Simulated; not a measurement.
# Yb2Hg4Ru5Co, a composed functional +U: a self-consistent calculation at fixed positions

Program: an electronic-structure code (development build), plane waves with its own PAW datasets. The cell is a crystal's, with a point defect. It was generated, and needn't be a real material.

## Input

Lengths are in Å, energies in eV and positions fractional. Keys for the starting density, mixing and convergence are left out.

```yaml
crystal:
  lattice:
    - [3.338424, 5.593569, -0.05329]
    - [-3.235032, 5.499994, 3.486788]
    - [-0.110178, -0.004151, 6.880052]
  atoms:
    - { symbol: Yb, position: [0.987254, 0.023919, 0.975612] }
    - { symbol: Yb, position: [0.028431, 0.002495, 0.463154] }
    - { symbol: Hg, position: [0.32775, 0.324556, 0.346688] }
    - { symbol: Hg, position: [0.339042, 0.333313, 0.855933] }
    - { symbol: Hg, position: [0.680839, 0.666815, 0.153039] }
    - { symbol: Hg, position: [0.651033, 0.679421, 0.628098] }
    - { symbol: Ru, position: [0.522423, 0.501354, 0.967806] }
    - { symbol: Ru, position: [0.486802, 0.489574, 0.516396] }
    - { symbol: Co, position: [0.472899, 0.052122, 0.24906] }
    - { symbol: Ru, position: [0.499721, 0.997961, 0.736862] }
    - { symbol: Ru, position: [0.990067, 0.514574, 0.994195] }
    - { symbol: Ru, position: [0.005749, 0.5175, 0.505921] }
kpoints:
  mp_grid: { grid: [3, 3, 3], shift: [0.5, 0.5, 0.5] }
magnetization:
  spin_polarized: false
scf:
  occupations: { method: fermi_dirac }
hamiltonian:
  pseudopotentials: { kind: paw }
  xc: { exchange: { pbe: 0.47, rpbe: 0.53 }, correlation: vwn5 }
  hubbard:
    projectors: all-electron-ortho-atomic
    sites:
      - { species: Co, l: d, u_eff: 3.99 }
      - { species: Yb, l: f, u_eff: 3.72 }
basis:
  ecutwfc: 420
```

## Result

- Free energy: -118235.0809 eV per cell, -9852.9234 eV per atom (its zero depends on the PAW datasets)
- Energy extrapolated to zero smearing: -118234.7902 eV per cell
- Valence electrons: 225
- k-points at the start of the run: 14
- Spin: not polarised

Electrons near each atom are the smooth valence density's integral over a sphere (radii in Å: Yb 1.40, Hg 1.40, Ru 1.40, Co 1.39). The spheres may overlap, only waves up to 11 Å⁻¹ are summed, and the values aren't ionic charges.

| Atom | Electrons |
|---|---|
| Yb 1 | 22.00 |
| Yb 2 | 22.01 |
| Hg 3 | 19.24 |
| Hg 4 | 19.24 |
| Hg 5 | 19.04 |
| Hg 6 | 19.22 |
| Ru 7 | 15.27 |
| Ru 8 | 15.25 |
| Co 9 | 16.99 |
| Ru 10 | 15.26 |
| Ru 11 | 15.18 |
| Ru 12 | 15.15 |

Eigenvalues of the Hubbard occupation matrices (for one spin):

- Yb 1 4f: 0.99 1.00 1.00 1.00 1.00 1.00 1.00
- Yb 2 4f: 0.99 1.00 1.00 1.00 1.00 1.00 1.00
- Co 9 3d: 0.43 0.87 0.88 0.94 0.96

Long-wave Fourier components of the smooth valence density, as its integral over the cell times exp(-iG·r), in electrons:

| h k l | d, Å | Re | Im |
|---|---|---|---|
| 0 1 1 | 5.916 | -6.21 | -11.3 |
| 0 0 1 | 5.778 | -2.23 | -0.49 |
| 1 0 0 | 5.688 | -21.9 | -3.74 |
| 0 1 0 | 5.549 | -16.9 | -6.11 |
| 1 1 0 | 5.546 | -23.9 | -0.78 |
| 1 0 -1 | 4.767 | 5.70 | 12.6 |
| 1 1 1 | 4.691 | 2.94 | 7.71 |
| 1 -1 -1 | 3.688 | 10.2 | 1.80 |
| 1 0 1 | 3.587 | 0.95 | 4.21 |
| 1 2 1 | 3.577 | 8.63 | -0.85 |
| 1 1 -1 | 3.547 | 0.86 | -6.25 |
| 0 1 2 | 3.439 | 21.0 | 14.7 |
| 0 2 1 | 3.294 | -8.95 | -1.09 |
| 1 -1 0 | 3.257 | 64.7 | -8.19 |

This state isn't known to be the ground state.
